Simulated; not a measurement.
# Sc2Cu2Sb2O2, PBE: a self-consistent calculation at fixed positions

Program: an electronic-structure code (development build), plane waves with its own PAW datasets. The cell is a known structure type with other elements put in, then strained and with its atoms displaced. It was generated, and needn't be a real material.

## Input

Lengths are in Å, energies in eV and positions fractional. Keys for the starting density, mixing and convergence are left out.

```yaml
crystal:
  lattice:
    - [3.89777, -0.009584, 0.028896]
    - [-0.009584, 3.996226, -0.031806]
    - [0.062714, -0.069028, 8.364175]
  atoms:
    - { symbol: Sc, position: [0.279839, 0.254785, 0.657073] }
    - { symbol: Sc, position: [0.737889, 0.713327, 0.302992] }
    - { symbol: Cu, position: [0.72383, 0.229596, 0.999196] }
    - { symbol: Cu, position: [0.259915, 0.758618, 0.995188] }
    - { symbol: Sb, position: [0.250696, 0.23507, 0.207522] }
    - { symbol: Sb, position: [0.739559, 0.757846, 0.813273] }
    - { symbol: O, position: [0.747477, 0.256413, 0.49248] }
    - { symbol: O, position: [0.228977, 0.733732, 0.489295] }
kpoints:
  mp_grid: { grid: [5, 5, 2], shift: [0.5, 0.5, 0.5] }
magnetization:
  spin_polarized: false
scf:
  occupations: { method: fermi_dirac }
  lower_state_search: "off"
hamiltonian:
  pseudopotentials: { kind: paw }
  xc: pbe
basis:
  ecutwfc: 420
```

## Result

- Free energy: -31628.4028 eV per cell, -3953.5504 eV per atom (its zero depends on the PAW datasets)
- Energy extrapolated to zero smearing: -31628.3319 eV per cell
- Valence electrons: 102
- k-points at the start of the run: 25
- Spin: not polarised

Electrons near each atom are the smooth valence density's integral over a sphere (radii in Å: Sc 1.40, Cu 1.40, Sb 1.40, O 0.95). The spheres may overlap, only waves up to 11 Å⁻¹ are summed, and the values aren't ionic charges.

| Atom | Electrons |
|---|---|
| Sc 1 | 9.34 |
| Sc 2 | 9.45 |
| Cu 3 | 18.77 |
| Cu 4 | 18.79 |
| Sb 5 | 13.33 |
| Sb 6 | 13.41 |
| O 7 | 5.48 |
| O 8 | 5.47 |

Long-wave Fourier components of the smooth valence density, as its integral over the cell times exp(-iG·r), in electrons:

| h k l | d, Å | Re | Im |
|---|---|---|---|
| 0 0 1 | 8.363 | 25.0 | -1.73 |
| 0 0 2 | 4.181 | 16.6 | 2.26 |
| 0 1 0 | 3.996 | 1.75 | -0.01 |
| 1 0 0 | 3.897 | -5.81 | 0.02 |
| 0 1 -1 | 3.628 | 11.6 | 2.03 |
| 0 1 1 | 3.583 | -2.16 | 4.03 |
| 1 0 1 | 3.553 | -9.64 | 1.26 |
| 1 0 -1 | 3.513 | 2.69 | 3.75 |
| 0 1 -2 | 2.912 | 23.0 | -0.09 |
| 1 0 2 | 2.872 | -20.2 | -0.74 |
| 0 1 2 | 2.866 | -18.3 | -1.68 |
| 1 0 -2 | 2.830 | 17.0 | -1.47 |
| 1 -1 0 | 2.797 | -8.47 | -2.47 |
| 0 0 3 | 2.788 | 16.5 | 7.11 |

This state isn't known to be the ground state.
